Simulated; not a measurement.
# Te4Ni6, a composed functional: a self-consistent calculation at fixed positions

Program: an electronic-structure code (development build), plane waves with its own PAW datasets. The cell is strained, with displaced atoms. It was generated, and needn't be a real material.

## Input

Lengths are in Å, energies in eV and positions fractional. Keys for the starting density, mixing and convergence are left out.

```yaml
crystal:
  lattice:
    - [7.264721, -0.035028, 0.137455]
    - [-0.017627, 3.691394, -0.06813]
    - [-0.007688, -0.108752, 6.092877]
  atoms:
    - { symbol: Te, position: [0.619901, 0.277393, 0.740246] }
    - { symbol: Te, position: [0.37563, 0.726353, 0.318363] }
    - { symbol: Ni, position: [0.64211, 0.217462, 0.308215] }
    - { symbol: Ni, position: [0.380617, 0.686359, 0.716048] }
    - { symbol: Te, position: [0.128552, 0.250022, 0.682987] }
    - { symbol: Te, position: [0.888778, 0.779304, 0.291633] }
    - { symbol: Ni, position: [0.904813, 0.288157, 0.986367] }
    - { symbol: Ni, position: [0.155498, 0.759325, 0.011353] }
    - { symbol: Ni, position: [0.385326, 0.233897, 0.997674] }
    - { symbol: Ni, position: [0.623439, 0.716002, 0.014942] }
kpoints:
  mp_grid: { grid: [3, 5, 3], shift: [0.0, 0.0, 0.0] }
magnetization:
  spin_polarized: false
scf:
  occupations: { method: fermi_dirac }
  lower_state_search: "off"
hamiltonian:
  pseudopotentials: { kind: paw }
  xc: { exchange: rpbe, correlation: pbe }
basis:
  ecutwfc: 420
```

## Result

- Free energy: -63023.2713 eV per cell, -6302.3271 eV per atom (its zero depends on the PAW datasets)
- Energy extrapolated to zero smearing: -63023.1385 eV per cell
- Valence electrons: 172
- k-points at the start of the run: 23
- Spin: not polarised

Electrons near each atom are the smooth valence density's integral over a sphere (radii in Å: Te 1.40, Ni 1.38). The spheres may overlap, only waves up to 11 Å⁻¹ are summed, and the values aren't ionic charges.

| Atom | Electrons |
|---|---|
| Te 1 | 14.50 |
| Te 2 | 14.32 |
| Ni 3 | 17.87 |
| Ni 4 | 18.26 |
| Te 5 | 14.22 |
| Te 6 | 14.28 |
| Ni 7 | 17.84 |
| Ni 8 | 17.91 |
| Ni 9 | 18.14 |
| Ni 10 | 18.16 |

Long-wave Fourier components of the smooth valence density, as its integral over the cell times exp(-iG·r), in electrons:

| h k l | d, Å | Re | Im |
|---|---|---|---|
| 1 0 0 | 7.265 | -24.2 | -3.61 |
| 0 0 1 | 6.089 | 41.4 | 0.13 |
| 1 0 1 | 4.707 | 24.1 | -4.10 |
| 1 0 -1 | 4.627 | -18.1 | 2.01 |
| 0 1 0 | 3.689 | -8.59 | -0.86 |
| 2 0 0 | 3.632 | 2.16 | 0.11 |
| 1 -1 0 | 3.302 | -15.7 | 4.27 |
| 1 1 0 | 3.277 | 25.1 | -1.37 |
| 0 1 -1 | 3.207 | -18.9 | 10.5 |
| 2 0 1 | 3.144 | 9.23 | 3.03 |
| 0 1 1 | 3.106 | 10.8 | -9.71 |
| 2 0 -1 | 3.096 | -3.98 | -3.16 |
| 0 0 2 | 3.045 | 1.55 | 5.43 |
| 1 -1 1 | 2.953 | -14.0 | -2.20 |

This state isn't known to be the ground state.
